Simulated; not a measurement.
# K4Cl4, PBE: a self-consistent calculation at fixed positions

Program: an electronic-structure code (development build), plane waves with its own PAW datasets. The cell is strained, with displaced atoms. It was generated, and needn't be a real material.

## Input

Lengths are in Å, energies in eV and positions fractional. Keys for the starting density, mixing and convergence are left out.

```yaml
crystal:
  lattice:
    - [3.839088, 3.681426, -3.729283]
    - [-3.806584, 3.647577, 3.727938]
    - [3.755613, 0.01558, 3.661387]
  atoms:
    - { symbol: K, position: [0.013279, 0.952062, 0.021656] }
    - { symbol: K, position: [0.467307, 0.429734, 0.949999] }
    - { symbol: K, position: [0.737215, 0.217235, 0.479763] }
    - { symbol: K, position: [0.267426, 0.796145, 0.478368] }
    - { symbol: Cl, position: [0.169046, 0.22762, 0.447443] }
    - { symbol: Cl, position: [0.717654, 0.77596, 0.427974] }
    - { symbol: Cl, position: [0.508476, 0.005675, 0.053437] }
    - { symbol: Cl, position: [0.989447, 0.484263, 0.929761] }
kpoints:
  mp_grid: { grid: [3, 3, 4], shift: [0.0, 0.5, 0.0] }
magnetization:
  spin_polarized: false
scf:
  occupations: { method: fermi_dirac }
  lower_state_search: "off"
hamiltonian:
  pseudopotentials: { kind: paw }
  xc: pbe
basis:
  ecutwfc: 420
```

## Result

- Free energy: -10482.7346 eV per cell, -1310.3418 eV per atom (its zero depends on the PAW datasets)
- Energy extrapolated to zero smearing: -10482.7346 eV per cell
- Valence electrons: 64
- k-points at the start of the run: 19
- Spin: not polarised

Electrons near each atom are the smooth valence density's integral over a sphere (radii in Å: K 1.40, Cl 1.28). The spheres may overlap, only waves up to 11 Å⁻¹ are summed, and the values aren't ionic charges.

| Atom | Electrons |
|---|---|
| K 1 | 7.90 |
| K 2 | 7.84 |
| K 3 | 7.92 |
| K 4 | 7.87 |
| Cl 5 | 6.27 |
| Cl 6 | 6.27 |
| Cl 7 | 6.29 |
| Cl 8 | 6.24 |

Long-wave Fourier components of the smooth valence density, as its integral over the cell times exp(-iG·r), in electrons:

| h k l | d, Å | Re | Im |
|---|---|---|---|
| 1 0 0 | 6.060 | 0.49 | -0.72 |
| 0 1 0 | 6.024 | 5.89 | -1.96 |
| 1 -1 0 | 5.338 | -1.33 | -0.28 |
| 0 0 1 | 5.243 | -0.28 | -4.49 |
| 1 0 1 | 4.003 | 0.88 | -0.68 |
| 0 1 -1 | 3.974 | -5.39 | 6.30 |
| 0 1 1 | 3.937 | -1.85 | -8.09 |
| 1 0 -1 | 3.928 | -0.92 | -2.31 |
| 1 -1 1 | 3.789 | 7.43 | -7.40 |
| 1 -1 -1 | 3.695 | 4.89 | -4.92 |
| 1 1 0 | 3.664 | 4.36 | 0.92 |
| 2 -1 0 | 3.209 | -0.28 | -1.90 |
| 1 -2 0 | 3.193 | -3.12 | -0.51 |
| 2 0 0 | 3.030 | 1.63 | -2.92 |

This state isn't known to be the ground state.
